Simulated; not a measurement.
# Sb2Na2Ti2O, PBE +U: a self-consistent calculation at fixed positions

Program: an electronic-structure code (development build), plane waves with its own PAW datasets. The cell is strained, with displaced atoms. It was generated, and needn't be a real material.

## Input

Lengths are in Å, energies in eV and positions fractional. Keys for the starting density, mixing and convergence are left out.

```yaml
crystal:
  lattice:
    - [0.078325, 4.127669, 0.060732]
    - [4.104268, 0.078325, -0.016368]
    - [2.123929, 1.981917, -8.43559]
  atoms:
    - { symbol: Sb, position: [0.145138, 0.135228, 0.749991] }
    - { symbol: Sb, position: [0.887585, 0.897314, 0.238722] }
    - { symbol: Na, position: [0.32021, 0.31327, 0.362528] }
    - { symbol: Na, position: [0.697941, 0.687446, 0.623684] }
    - { symbol: Ti, position: [0.473435, 0.998195, 0.99499] }
    - { symbol: Ti, position: [0.988186, 0.511816, 0.997301] }
    - { symbol: O, position: [0.495794, 0.496811, 0.99812] }
kpoints:
  mp_grid: { grid: [5, 5, 2], shift: [0.5, 0.5, 0.5] }
magnetization:
  spin_polarized: true
scf:
  occupations: { method: fermi_dirac, width: 0.0771 }
hamiltonian:
  pseudopotentials: { kind: paw }
  xc: pbe
  hubbard:
    projectors: all-electron-ortho-atomic
    sites: [{ species: Ti, l: d, u_eff: 6.82 }]
basis:
  ecutwfc: 420
```

## Result

- Free energy: -21503.5665 eV per cell, -3071.9381 eV per atom (its zero depends on the PAW datasets)
- Energy extrapolated to zero smearing: -21503.5307 eV per cell
- Valence electrons: 78
- k-points at the start of the run: 25
- Spin: collinear
- Total spin moment of the cell: about 1.1 μB

Electrons near each atom are the smooth valence density's integral over a sphere (radii in Å: Sb 1.40, Na 1.40, Ti 1.40, O 0.95). The spheres may overlap, only waves up to 11 Å⁻¹ are summed, and the values aren't ionic charges. The spin moments are the program's own, from other spheres that don't overlap.

| Atom | Electrons | Spin moment, μB |
|---|---|---|
| Sb 1 | 13.30 | 0.08 |
| Sb 2 | 13.31 | 0.08 |
| Na 3 | 8.31 | 0.01 |
| Na 4 | 8.31 | 0.01 |
| Ti 5 | 10.98 | -0.86 |
| Ti 6 | 11.09 | 1.24 |
| O 7 | 5.82 | 0.02 |

Long-wave Fourier components of the smooth valence density, as its integral over the cell times exp(-iG·r), in electrons:

| h k l | d, Å | Re | Im |
|---|---|---|---|
| 0 0 1 | 8.455 | 17.3 | 0.14 |
| 0 0 2 | 4.227 | -0.36 | -0.70 |
| 1 0 0 | 4.034 | 4.68 | -2.19 |
| 0 1 1 | 3.994 | 4.18 | -0.57 |
| 1 0 1 | 3.980 | 5.22 | -2.13 |
| 0 1 0 | 3.978 | 5.13 | -0.98 |
| 1 0 -1 | 3.376 | -5.28 | -0.10 |
| 0 1 2 | 3.330 | -5.02 | 2.21 |
| 0 1 -1 | 3.303 | -4.32 | 1.65 |
| 1 0 2 | 3.283 | -3.56 | -0.38 |
| 1 1 1 | 2.966 | 20.8 | -4.58 |
| 1 -1 0 | 2.854 | 20.7 | -2.82 |
| 0 0 3 | 2.818 | 26.4 | 2.27 |
| 1 1 0 | 2.811 | -18.4 | -0.54 |

This state isn't known to be the ground state.
